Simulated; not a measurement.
# Ba2NaAlF6, r2SCAN0: a self-consistent calculation at fixed positions

Program: an electronic-structure code (development build), plane waves with its own PAW datasets. The cell is a known structure type with other elements put in, at an estimated volume. It was generated, and needn't be a real material.

## Input

Lengths are in Å, energies in eV and positions fractional. Keys for the starting density, mixing and convergence are left out.

```yaml
crystal:
  lattice:
    - [0.0, 4.127032, 4.127032]
    - [4.127032, 0.0, 4.127032]
    - [4.127032, 4.127032, 0.0]
  atoms:
    - { symbol: Ba, position: [0.25, 0.25, 0.25] }
    - { symbol: Ba, position: [0.75, 0.75, 0.75] }
    - { symbol: Na, position: [0.5, 0.5, 0.5] }
    - { symbol: Al, position: [0.0, 0.0, 0.0] }
    - { symbol: F, position: [0.7775, 0.2225, 0.2225] }
    - { symbol: F, position: [0.2225, 0.7775, 0.2225] }
    - { symbol: F, position: [0.2225, 0.7775, 0.7775] }
    - { symbol: F, position: [0.7775, 0.2225, 0.7775] }
    - { symbol: F, position: [0.2225, 0.2225, 0.7775] }
    - { symbol: F, position: [0.7775, 0.7775, 0.2225] }
kpoints:
  mp_grid: { grid: [2, 2, 2], shift: [0, 0, 0] }
magnetization:
  spin_polarized: false
scf:
  occupations: { method: fermi_dirac }
hamiltonian:
  pseudopotentials: { kind: paw }
  xc: r2scan0
basis:
  ecutwfc: 500
```

## Result

The hybrid ran on the mesh above. Its free energy and density were then corrected to a 4×4×4 mesh, by adding the change that an r2SCAN run showed between the two meshes.

- Free energy: -18827.0699 eV per cell, -1882.7070 eV per atom (its zero depends on the PAW datasets)
- Valence electrons: 74
- k-points at the start of the run: 3
- Spin: not polarised

Electrons near each atom are the smooth valence density's integral over a sphere (radii in Å: Ba 1.40, Na 1.40, Al 1.40, F 0.96). The spheres may overlap, only waves up to 11 Å⁻¹ are summed, and the values aren't ionic charges.

| Atom | Electrons |
|---|---|
| Ba 1 | 7.45 |
| Ba 2 | 7.45 |
| Na 3 | 8.45 |
| Al 4 | 4.29 |
| F 5 | 6.81 |
| F 6 | 6.81 |
| F 7 | 6.81 |
| F 8 | 6.81 |
| F 9 | 6.81 |
| F 10 | 6.81 |

Long-wave Fourier components of the smooth valence density, as its integral over the cell times exp(-iG·r), in electrons:

| h k l | d, Å | Re | Im |
|---|---|---|---|
| 0 0 1 | 4.766 | 0.28 | 0.00 |
| 0 1 0 | 4.766 | 0.28 | 0.00 |
| 1 0 0 | 4.766 | 0.28 | 0.00 |
| 1 1 1 | 4.766 | 0.28 | 0.00 |
| 0 1 1 | 4.127 | 10.7 | 0.00 |
| 1 0 1 | 4.127 | 10.7 | 0.00 |
| 1 1 0 | 4.127 | 10.7 | 0.00 |
| 0 1 -1 | 2.918 | 3.74 | 0.00 |
| 1 0 -1 | 2.918 | 3.74 | 0.00 |
| 1 1 2 | 2.918 | 3.74 | 0.00 |
| 1 2 1 | 2.918 | 3.74 | 0.00 |
| 1 -1 0 | 2.918 | 3.74 | 0.00 |
| 2 1 1 | 2.918 | 3.74 | 0.00 |
| 1 1 -1 | 2.489 | -7.52 | 0.00 |

This state isn't known to be the ground state.
